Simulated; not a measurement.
# Ba4OSb2, a composed functional: a self-consistent calculation at fixed positions

Program: an electronic-structure code (development build), plane waves with its own PAW datasets. The cell is strained, with displaced atoms. It was generated, and needn't be a real material.

## Input

Lengths are in Å, energies in eV and positions fractional. Keys for the starting density, mixing and convergence are left out.

```yaml
crystal:
  lattice:
    - [-0.02578, 5.289323, -0.025047]
    - [5.235358, -0.02578, -0.047354]
    - [2.687842, 2.675703, -9.115038]
  atoms:
    - { symbol: Ba, position: [0.335338, 0.315695, 0.332926] }
    - { symbol: Ba, position: [0.67352, 0.675947, 0.653441] }
    - { symbol: O, position: [0.481426, 0.491601, 0.991033] }
    - { symbol: Sb, position: [0.135224, 0.158541, 0.722028] }
    - { symbol: Sb, position: [0.8508, 0.862772, 0.280243] }
    - { symbol: Ba, position: [0.514772, 0.004174, 0.985589] }
    - { symbol: Ba, position: [0.001722, 0.508844, 0.002443] }
kpoints:
  mp_grid: { grid: [4, 4, 2], shift: [0.5, 0.0, 0.5] }
magnetization:
  spin_polarized: false
scf:
  occupations: { method: fermi_dirac }
  lower_state_search: "off"
hamiltonian:
  pseudopotentials: { kind: paw }
  xc: { exchange: { slater: 0.9, rpbe: 0.1 }, correlation: lda }
basis:
  ecutwfc: 420
```

## Result

- Free energy: -36496.4455 eV per cell, -5213.7779 eV per atom (its zero depends on the PAW datasets)
- Energy extrapolated to zero smearing: -36496.4446 eV per cell
- Valence electrons: 76
- k-points at the start of the run: 16
- Spin: not polarised

Electrons near each atom are the smooth valence density's integral over a sphere (radii in Å: Ba 1.40, O 0.95, Sb 1.40). The spheres may overlap, only waves up to 11 Å⁻¹ are summed, and the values aren't ionic charges.

| Atom | Electrons |
|---|---|
| Ba 1 | 7.32 |
| Ba 2 | 7.33 |
| O 3 | 5.57 |
| Sb 4 | 13.19 |
| Sb 5 | 13.19 |
| Ba 6 | 7.42 |
| Ba 7 | 7.42 |

Long-wave Fourier components of the smooth valence density, as its integral over the cell times exp(-iG·r), in electrons:

| h k l | d, Å | Re | Im |
|---|---|---|---|
| 0 0 1 | 9.077 | 8.83 | 0.63 |
| 1 0 1 | 5.091 | 4.46 | -0.63 |
| 1 0 0 | 5.065 | 3.68 | 0.75 |
| 0 1 1 | 5.054 | 4.29 | -1.48 |
| 0 1 0 | 5.005 | 3.70 | -1.24 |
| 0 0 2 | 4.539 | -9.84 | 1.40 |
| 1 0 2 | 4.002 | -13.9 | -1.85 |
| 0 1 2 | 3.995 | -13.6 | 3.03 |
| 1 0 -1 | 3.963 | -14.3 | -1.07 |
| 0 1 -1 | 3.924 | -14.7 | 0.64 |
| 1 -1 0 | 3.739 | 26.0 | 2.27 |
| 1 1 1 | 3.702 | 25.8 | 1.43 |
| 1 -1 -1 | 3.465 | -10.6 | 0.48 |
| 1 1 2 | 3.452 | -10.2 | 1.29 |

This state isn't known to be the ground state.
